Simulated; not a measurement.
# AuMg, RPBE: a self-consistent calculation at fixed positions

Program: an electronic-structure code (development build), plane waves with its own PAW datasets. The cell is strained, with displaced atoms. It was generated, and needn't be a real material.

## Input

Lengths are in Å, energies in eV and positions fractional. Keys for the starting density, mixing and convergence are left out.

```yaml
crystal:
  lattice:
    - [3.15181, -1.5e-05, 0.002542]
    - [-1.5e-05, 3.131048, -0.004818]
    - [0.002542, -0.004818, 3.161283]
  atoms:
    - { symbol: Au, position: [0.013076, 0.99803, 0.995558] }
    - { symbol: Mg, position: [0.494437, 0.511356, 0.495646] }
kpoints:
  mp_grid: { grid: [6, 6, 6], shift: [0.0, 0.5, 0.5] }
magnetization:
  spin_polarized: false
scf:
  occupations: { method: methfessel_paxton, width: 0.0141 }
  lower_state_search: "off"
hamiltonian:
  pseudopotentials: { kind: paw }
  xc: rpbe
basis:
  ecutwfc: 420
```

## Result

- Free energy: -15090.9706 eV per cell, -7545.4853 eV per atom (its zero depends on the PAW datasets)
- Energy extrapolated to zero smearing: -15090.9706 eV per cell
- Valence electrons: 29
- k-points at the start of the run: 108
- Spin: not polarised

Electrons near each atom are the smooth valence density's integral over a sphere (radii in Å: Au 1.40, Mg 1.40). The spheres may overlap, only waves up to 11 Å⁻¹ are summed, and the values aren't ionic charges.

| Atom | Electrons |
|---|---|
| Au 1 | 18.04 |
| Mg 2 | 9.36 |

Long-wave Fourier components of the smooth valence density, as its integral over the cell times exp(-iG·r), in electrons:

| h k l | d, Å | Re | Im |
|---|---|---|---|
| 0 0 1 | 3.161 | 4.98 | 0.14 |
| 1 0 0 | 3.152 | 4.90 | -1.27 |
| 0 1 0 | 3.131 | 4.93 | 0.68 |
| 1 0 1 | 2.234 | 14.4 | -0.07 |
| 1 0 -1 | 2.230 | 14.4 | -0.87 |
| 0 1 -1 | 2.228 | 14.4 | -0.73 |
| 1 -1 0 | 2.221 | 14.3 | -0.13 |
| 1 1 0 | 2.221 | 14.3 | -0.80 |
| 0 1 1 | 2.221 | 14.4 | 0.07 |
| 1 -1 1 | 1.820 | 0.53 | -1.11 |
| 1 1 -1 | 1.818 | 0.47 | -0.23 |
| 1 1 1 | 1.817 | 0.47 | -0.20 |
| 1 -1 -1 | 1.815 | 0.44 | -1.14 |
| 0 0 2 | 1.581 | 9.13 | 0.51 |

This state isn't known to be the ground state.
